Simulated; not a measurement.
# ErZn3, r2SCAN with spin-orbit coupling: a self-consistent calculation at fixed positions

Program: an electronic-structure code (development build), plane waves with its own PAW datasets. The cell is a known structure type with other elements put in, then strained and with its atoms displaced. It was generated, and needn't be a real material.

## Input

Lengths are in Å, energies in eV and positions fractional. Keys for the starting density, mixing and convergence are left out.

```yaml
crystal:
  lattice:
    - [4.08612, -0.009879, 0.010268]
    - [-0.009879, 4.084, 0.001727]
    - [0.010268, 0.001727, 4.041237]
  atoms:
    - { symbol: Er, position: [0.091116, 0.981058, 0.019334], spin: 3, spin_axis: [0.00254, 0.00043, 1.0] }
    - { symbol: Zn, position: [0.041027, 0.603466, 0.487371] }
    - { symbol: Zn, position: [0.522526, 0.023625, 0.50671] }
    - { symbol: Zn, position: [0.498874, 0.571256, 0.024115] }
kpoints:
  mp_grid: { grid: [5, 5, 5], shift: [0.5, 0.0, 0.5] }
magnetization:
  noncollinear: true
  spin_orbit: true
scf:
  occupations: { method: fermi_dirac }
hamiltonian:
  pseudopotentials: { kind: paw_fr }
  xc: r2scan
basis:
  ecutwfc: 500
```

## Result

- Free energy: -22046.9591 eV per cell, -5511.7398 eV per atom (its zero depends on the PAW datasets)
- Energy extrapolated to zero smearing: -22046.9179 eV per cell
- Valence electrons: 58
- k-points at the start of the run: 125
- Spin: spinor wavefunctions
- Total spin moment of the cell: about (0.0, 0.0, 3.1) μB

Electrons near each atom are the smooth valence density's integral over a sphere (radii in Å: Er 1.40, Zn 1.40). The spheres may overlap, only waves up to 11 Å⁻¹ are summed, and the values aren't ionic charges. The spin moments are the program's own, under a smooth weight round each atom that overlaps its neighbours', so an atom can show some of a neighbour's spin and they needn't add up to the total.

| Atom | Electrons | Spin moment (x, y, z), μB |
|---|---|---|
| Er 1 | 20.20 | 0.01, 0.00, 2.89 |
| Zn 2 | 11.53 | 0.00, 0.00, 0.03 |
| Zn 3 | 11.44 | 0.00, 0.00, 0.02 |
| Zn 4 | 11.51 | 0.00, 0.00, 0.03 |

Long-wave Fourier components of the smooth valence density, as its integral over the cell times exp(-iG·r), in electrons:

| h k l | d, Å | Re | Im |
|---|---|---|---|
| 1 0 0 | 4.086 | 4.35 | -10.5 |
| 0 1 0 | 4.084 | 10.0 | 10.8 |
| 0 0 1 | 4.041 | 7.08 | -3.90 |
| 1 -1 0 | 2.896 | 2.25 | -8.54 |
| 1 1 0 | 2.882 | 7.03 | -0.75 |
| 1 0 1 | 2.881 | 2.53 | -7.81 |
| 0 1 1 | 2.874 | 5.95 | 1.73 |
| 0 1 -1 | 2.871 | 3.54 | 1.11 |
| 1 0 -1 | 2.866 | 4.82 | -5.45 |
| 1 -1 1 | 2.357 | 28.7 | -3.32 |
| 1 1 1 | 2.351 | 27.6 | -18.1 |
| 1 -1 -1 | 2.350 | 29.9 | 0.35 |
| 1 1 -1 | 2.342 | 28.9 | -13.7 |
| 2 0 0 | 2.043 | 22.5 | -14.3 |

This state isn't known to be the ground state. An open f shell has many self-consistent states, and a run often ends in a higher one.
